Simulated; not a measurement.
# Gd4Rb2Ge4, a composed functional: a self-consistent calculation at fixed positions

Program: an electronic-structure code (development build), plane waves with its own PAW datasets. The cell is a known structure type with other elements put in, then strained and with its atoms displaced. It was generated, and needn't be a real material.

## Input

Lengths are in Å, energies in eV and positions fractional. Keys for the starting density, mixing and convergence are left out.

```yaml
crystal:
  lattice:
    - [7.643143, -0.014671, 0.036835]
    - [-0.014671, 7.576829, 0.00252]
    - [0.021228, 0.001452, 4.424047]
  atoms:
    - { symbol: Gd, position: [0.177395, 0.672742, 0.499966] }
    - { symbol: Gd, position: [0.326826, 0.186637, 0.495682] }
    - { symbol: Gd, position: [0.827905, 0.321715, 0.514124] }
    - { symbol: Gd, position: [0.683977, 0.819265, 0.508429] }
    - { symbol: Rb, position: [0.999249, 0.999678, 0.001333] }
    - { symbol: Rb, position: [0.502208, 0.496731, 0.98602] }
    - { symbol: Ge, position: [0.376979, 0.885127, 0.014109] }
    - { symbol: Ge, position: [0.1213, 0.37731, 0.987665] }
    - { symbol: Ge, position: [0.626453, 0.118451, 0.994513] }
    - { symbol: Ge, position: [0.87597, 0.621009, 7.6e-05] }
kpoints:
  mp_grid: { grid: [3, 3, 4], shift: [0.0, 0.0, 0.0] }
magnetization:
  spin_polarized: false
scf:
  occupations: { method: gaussian, width: 0.0162 }
  lower_state_search: standard
hamiltonian:
  pseudopotentials: { kind: paw }
  xc: { exchange: r2scan, correlation: pbesol }
basis:
  ecutwfc: 500
```

## Result

- Free energy: -61202.8823 eV per cell, -6120.2882 eV per atom (its zero depends on the PAW datasets)
- Energy extrapolated to zero smearing: -61202.8814 eV per cell
- Valence electrons: 146
- k-points at the start of the run: 19
- Spin: not polarised

Electrons near each atom are the smooth valence density's integral over a sphere (radii in Å: Gd 1.40, Rb 1.40, Ge 1.40). The spheres may overlap, only waves up to 11 Å⁻¹ are summed, and the values aren't ionic charges.

| Atom | Electrons |
|---|---|
| Gd 1 | 15.87 |
| Gd 2 | 15.87 |
| Gd 3 | 15.88 |
| Gd 4 | 15.87 |
| Rb 5 | 7.68 |
| Rb 6 | 7.68 |
| Ge 7 | 13.06 |
| Ge 8 | 13.11 |
| Ge 9 | 13.10 |
| Ge 10 | 13.11 |

Long-wave Fourier components of the smooth valence density, as its integral over the cell times exp(-iG·r), in electrons:

| h k l | d, Å | Re | Im |
|---|---|---|---|
| 1 0 0 | 7.643 | 0.95 | 0.74 |
| 0 1 0 | 7.577 | -0.92 | -0.96 |
| 1 -1 0 | 5.391 | -22.5 | 0.48 |
| 1 1 0 | 5.370 | -24.7 | 1.33 |
| 0 0 1 | 4.424 | 4.66 | 2.31 |
| 1 0 1 | 3.845 | -2.56 | 1.29 |
| 0 1 1 | 3.821 | 3.27 | -1.94 |
| 2 0 0 | 3.821 | -19.1 | 1.45 |
| 0 1 -1 | 3.819 | 0.03 | 1.90 |
| 1 0 -1 | 3.813 | 1.99 | -0.63 |
| 0 2 0 | 3.788 | -18.0 | 0.30 |
| 1 -1 1 | 3.430 | -5.17 | -0.66 |
| 1 1 1 | 3.427 | -3.07 | -1.50 |
| 2 -1 0 | 3.417 | -4.93 | 1.95 |

This state isn't known to be the ground state.
